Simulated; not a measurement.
# Se4Nb2Na2, BLYP: a self-consistent calculation at fixed positions

Program: an electronic-structure code (development build), plane waves with its own PAW datasets. The cell is a known structure type with other elements put in, at an estimated volume. It was generated, and needn't be a real material.

## Input

Lengths are in Å, energies in eV and positions fractional. Keys for the starting density, mixing and convergence are left out.

```yaml
crystal:
  lattice:
    - [1.767887, 3.062069, 0.0]
    - [-1.767887, 3.062069, 0.0]
    - [0.0, 0.0, 15.25236]
  atoms:
    - { symbol: Se, position: [0.3333, 0.3334, 0.142] }
    - { symbol: Se, position: [0.6666, 0.6667, 0.642] }
    - { symbol: Se, position: [0.3333, 0.3334, 0.358] }
    - { symbol: Se, position: [0.6667, 0.6667, 0.858] }
    - { symbol: Nb, position: [0.0, 0.0, 0.25], spin: 1, spin_axis: [0.14405, -0.77053, 0.62092] }
    - { symbol: Nb, position: [0.0, 0.0, 0.75], spin: 1, spin_axis: [-0.85884, 0.31777, 0.40176] }
    - { symbol: Na, position: [0.0, 0.0, 0.0] }
    - { symbol: Na, position: [0.0, 0.0, 0.5] }
kpoints:
  mp_grid: { grid: [6, 6, 2], shift: [0.0, 0.0, 0.5] }
magnetization:
  noncollinear: true
  spin_orbit: false
scf:
  occupations: { method: fermi_dirac }
hamiltonian:
  pseudopotentials: { kind: paw }
  xc: blyp
basis:
  ecutwfc: 420
```

## Result

- Free energy: -34037.6240 eV per cell, -4254.7030 eV per atom (its zero depends on the PAW datasets)
- Energy extrapolated to zero smearing: -34037.6199 eV per cell
- Valence electrons: 108
- k-points at the start of the run: 21
- Spin: spinor wavefunctions, with every site's spin moment under 0.01 μB

Electrons near each atom are the smooth valence density's integral over a sphere (radii in Å: Se 1.40, Nb 1.40, Na 1.40). The spheres may overlap, only waves up to 11 Å⁻¹ are summed, and the values aren't ionic charges.

| Atom | Electrons |
|---|---|
| Se 1 | 15.26 |
| Se 2 | 15.26 |
| Se 3 | 15.26 |
| Se 4 | 15.26 |
| Nb 5 | 11.39 |
| Nb 6 | 11.39 |
| Na 7 | 8.27 |
| Na 8 | 8.27 |

Long-wave Fourier components of the smooth valence density, as its integral over the cell times exp(-iG·r), in electrons:

| h k l | d, Å | Re | Im |
|---|---|---|---|
| 0 0 2 | 7.626 | -19.1 | 0.00 |
| 0 0 4 | 3.813 | -14.2 | 0.00 |
| 0 1 0 | 3.062 | 5.13 | 0.01 |
| 1 0 0 | 3.062 | 5.14 | 0.00 |
| 1 1 0 | 3.062 | 5.14 | 0.00 |
| 0 1 1 | 3.002 | -29.5 | 0.01 |
| 0 1 -1 | 3.002 | 29.5 | -0.01 |
| 1 0 1 | 3.002 | -29.5 | 0.00 |
| 1 0 -1 | 3.002 | 29.5 | 0.01 |
| 1 1 1 | 3.002 | 29.5 | 0.00 |
| 1 1 -1 | 3.002 | -29.5 | 0.01 |
| 0 1 2 | 2.842 | 4.75 | 0.00 |
| 0 1 -2 | 2.842 | 4.75 | 0.00 |
| 1 0 2 | 2.842 | 4.74 | 0.01 |

This state isn't known to be the ground state.
